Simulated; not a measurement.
# La2B4C4, r2SCAN: a self-consistent calculation at fixed positions

Program: an electronic-structure code (development build), plane waves with its own PAW datasets. The cell is a slab in vacuum. It was generated, and needn't be a real material.

## Input

Lengths are in Å, energies in eV and positions fractional. Keys for the starting density, mixing and convergence are left out.

```yaml
crystal:
  lattice:
    - [5.20391, 0.0, 0.0]
    - [-0.035401, -3.942812, 0.0]
    - [0.0, 0.0, 14.441896]
  atoms:
    - { symbol: La, position: [0.985387, 0.014377, 0.021911] }
    - { symbol: La, position: [0.493466, 0.051615, 0.209348] }
    - { symbol: B, position: [0.358306, 0.556711, 0.34041] }
    - { symbol: B, position: [0.137775, 0.514125, 0.15935] }
    - { symbol: B, position: [0.645776, 0.517915, 0.073272] }
    - { symbol: B, position: [0.858584, 0.544947, 0.265102] }
    - { symbol: C, position: [0.159066, 0.547651, 0.271771] }
    - { symbol: C, position: [0.333964, 0.507774, 0.090207] }
    - { symbol: C, position: [0.840625, 0.512578, 0.151182] }
    - { symbol: C, position: [0.659547, 0.545347, 0.334824] }
kpoints:
  mp_grid: { grid: [4, 5, 1], shift: [0.5, 0.5, 0.0] }
magnetization:
  spin_polarized: false
scf:
  occupations: { method: fermi_dirac }
  lower_state_search: "off"
hamiltonian:
  pseudopotentials: { kind: paw }
  xc: r2scan
basis:
  ecutwfc: 500
```

## Result

- Free energy: -14160.2008 eV per cell, -1416.0201 eV per atom (its zero depends on the PAW datasets)
- Energy extrapolated to zero smearing: -14160.1387 eV per cell
- Valence electrons: 50
- k-points at the start of the run: 10
- Spin: not polarised

Electrons near each atom are the smooth valence density's integral over a sphere (radii in Å: La 1.40, B 1.15, C 1.06). The spheres may overlap, only waves up to 11 Å⁻¹ are summed, and the values aren't ionic charges.

| Atom | Electrons |
|---|---|
| La 1 | 8.21 |
| La 2 | 8.31 |
| B 3 | 3.38 |
| B 4 | 4.05 |
| B 5 | 3.34 |
| B 6 | 3.83 |
| C 7 | 4.36 |
| C 8 | 4.12 |
| C 9 | 4.33 |
| C 10 | 4.01 |

Long-wave Fourier components of the smooth valence density, as its integral over the cell times exp(-iG·r), in electrons:

| h k l | d, Å | Re | Im |
|---|---|---|---|
| 0 0 1 | 14.442 | 18.2 | -33.3 |
| 0 0 2 | 7.221 | -7.16 | -11.2 |
| 1 0 0 | 5.204 | -0.05 | 0.58 |
| 1 0 1 | 4.896 | 5.31 | 4.37 |
| 1 0 -1 | 4.896 | 5.69 | -4.12 |
| 0 0 3 | 4.814 | 3.86 | 0.06 |
| 1 0 2 | 4.222 | 6.74 | -0.03 |
| 1 0 -2 | 4.222 | 8.16 | 1.92 |
| 0 1 0 | 3.943 | -8.09 | 1.28 |
| 0 1 1 | 3.804 | 3.79 | 7.45 |
| 0 1 -1 | 3.804 | 1.28 | -10.0 |
| 0 0 4 | 3.611 | 3.32 | -5.14 |
| 1 0 3 | 3.534 | 4.81 | -0.87 |
| 1 0 -3 | 3.534 | 3.50 | 2.34 |

This state isn't known to be the ground state.
